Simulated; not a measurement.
# Ru3B2Dy, PBE: a self-consistent calculation at fixed positions

Program: an electronic-structure code (development build), plane waves with its own PAW datasets. The cell is a known structure type with other elements put in, then strained and with its atoms displaced. It was generated, and needn't be a real material.

## Input

Lengths are in Å, energies in eV and positions fractional. Keys for the starting density, mixing and convergence are left out.

```yaml
crystal:
  lattice:
    - [5.434781, -0.302384, -0.093343]
    - [-2.979263, 4.82482, 0.161449]
    - [-0.051838, 0.073603, 2.99304]
  atoms:
    - { symbol: Ru, position: [0.500654, 0.000563, 0.5024] }
    - { symbol: Ru, position: [0.498598, 0.505015, 0.497351] }
    - { symbol: Ru, position: [0.996413, 0.496144, 0.502533] }
    - { symbol: B, position: [0.332506, 0.662585, 0.008897] }
    - { symbol: B, position: [0.671222, 0.331851, 0.000584] }
    - { symbol: Dy, position: [0.008486, 0.996171, 0.002094] }
kpoints:
  mp_grid: { grid: [4, 4, 6], shift: [0.5, 0.5, 0.5] }
magnetization:
  spin_polarized: false
scf:
  occupations: { method: fermi_dirac }
  lower_state_search: "off"
hamiltonian:
  pseudopotentials: { kind: paw }
  xc: pbe
basis:
  ecutwfc: 420
```

## Result

- Free energy: -28551.6659 eV per cell, -4758.6110 eV per atom (its zero depends on the PAW datasets)
- Energy extrapolated to zero smearing: -28551.2884 eV per cell
- Valence electrons: 74
- k-points at the start of the run: 48
- Spin: not polarised

Electrons near each atom are the smooth valence density's integral over a sphere (radii in Å: Ru 1.40, B 1.15, Dy 1.40). The spheres may overlap, only waves up to 11 Å⁻¹ are summed, and the values aren't ionic charges.

| Atom | Electrons |
|---|---|
| Ru 1 | 15.65 |
| Ru 2 | 15.52 |
| Ru 3 | 15.79 |
| B 4 | 3.30 |
| B 5 | 3.30 |
| Dy 6 | 18.07 |

Long-wave Fourier components of the smooth valence density, as its integral over the cell times exp(-iG·r), in electrons:

| h k l | d, Å | Re | Im |
|---|---|---|---|
| 1 -1 0 | 4.915 | 0.99 | -0.65 |
| 0 1 0 | 4.648 | 1.07 | 0.40 |
| 1 0 0 | 4.465 | 1.17 | -0.60 |
| 0 0 1 | 2.989 | -13.4 | -0.12 |
| 1 -2 0 | 2.826 | 5.29 | -2.29 |
| 2 -1 0 | 2.704 | 5.04 | -2.29 |
| 1 -1 -1 | 2.615 | 18.6 | -0.69 |
| 1 1 0 | 2.569 | 4.89 | -0.83 |
| 0 1 1 | 2.569 | 18.4 | 0.24 |
| 1 -1 1 | 2.497 | 17.8 | -1.65 |
| 1 0 -1 | 2.487 | 17.9 | -0.74 |
| 1 0 1 | 2.481 | 17.7 | -0.67 |
| 0 1 -1 | 2.463 | 17.5 | 0.19 |
| 2 -2 0 | 2.458 | 33.0 | -0.98 |

This state isn't known to be the ground state.
